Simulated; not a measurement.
# SnMnF6, r2SCAN +U: a self-consistent calculation at fixed positions

Program: an electronic-structure code (development build), plane waves with its own PAW datasets. The cell matches entry 1537431 of the Crystallography Open Database, at 1.014 times its volume per atom.

## Input

Lengths are in Å, energies in eV and positions fractional. Keys for the starting density, mixing and convergence are left out.

```yaml
crystal:
  lattice:
    - [2.71745066, 1.56891838, 4.73368854]
    - [-2.71745066, 1.56891838, 4.73368854]
    - [0.0, -3.13783676, 4.73368854]
  atoms:
    - { symbol: Sn, position: [0.0, 0.0, 0.0] }
    - { symbol: Mn, position: [0.5, 0.5, 0.5] }
    - { symbol: F, position: [0.421, 0.809, 0.019] }
    - { symbol: F, position: [0.019, 0.421, 0.809] }
    - { symbol: F, position: [0.809, 0.019, 0.421] }
    - { symbol: F, position: [0.579, 0.191, 0.981] }
    - { symbol: F, position: [0.981, 0.579, 0.191] }
    - { symbol: F, position: [0.191, 0.981, 0.579] }
kpoints:
  mp_grid: { grid: [4, 4, 4], shift: [0.5, 0.5, 0.5] }
magnetization:
  spin_polarized: true
scf:
  occupations: { method: fermi_dirac }
hamiltonian:
  pseudopotentials: { kind: paw }
  xc: r2scan
  hubbard:
    projectors: all-electron-ortho-atomic
    sites: [{ species: Mn, l: d, u_eff: 1.9 }]
basis:
  ecutwfc: 500
```

## Result

- Free energy: -14803.8404 eV per cell, -1850.4800 eV per atom (its zero depends on the PAW datasets)
- Energy extrapolated to zero smearing: -14803.8404 eV per cell
- Valence electrons: 71
- k-points at the start of the run: 12
- Spin: collinear
- Total spin moment of the cell: about 5.0 μB

Electrons near each atom are the smooth valence density's integral over a sphere (radii in Å: Sn 1.40, Mn 1.40, F 0.96). The spheres may overlap, only waves up to 11 Å⁻¹ are summed, and the values aren't ionic charges. The spin moments are the program's own, from other spheres that don't overlap.

| Atom | Electrons | Spin moment, μB |
|---|---|---|
| Sn 1 | 12.33 | 0.00 |
| Mn 2 | 13.26 | 4.59 |
| F 3 | 6.70 | 0.01 |
| F 4 | 6.70 | 0.01 |
| F 5 | 6.70 | 0.01 |
| F 6 | 6.70 | 0.01 |
| F 7 | 6.70 | 0.01 |
| F 8 | 6.70 | 0.01 |

Eigenvalues of the Hubbard occupation matrices (spin up; spin down):

- Mn 2 3d: 1.00 1.00 1.00 1.00 1.00; 0.01 0.01 0.01 0.04 0.04

Long-wave Fourier components of the smooth valence density, as its integral over the cell times exp(-iG·r), in electrons:

| h k l | d, Å | Re | Im |
|---|---|---|---|
| 1 1 1 | 4.734 | -1.53 | 0.00 |
| 0 1 0 | 4.468 | 4.24 | 0.00 |
| 1 0 0 | 4.468 | 4.24 | 0.00 |
| 0 0 1 | 4.468 | 4.24 | 0.00 |
| 1 1 0 | 3.923 | 16.8 | 0.00 |
| 0 1 1 | 3.923 | 16.8 | 0.00 |
| 1 0 1 | 3.923 | 16.8 | 0.00 |
| 1 2 1 | 2.834 | 21.1 | 0.00 |
| 2 1 1 | 2.834 | 21.1 | 0.00 |
| 1 1 2 | 2.834 | 21.1 | 0.00 |
| 1 -1 0 | 2.717 | 3.23 | 0.00 |
| 0 1 -1 | 2.717 | 3.23 | 0.00 |
| 1 0 -1 | 2.717 | 3.23 | 0.00 |
| 2 2 1 | 2.432 | -7.03 | 0.00 |

This state isn't known to be the ground state.
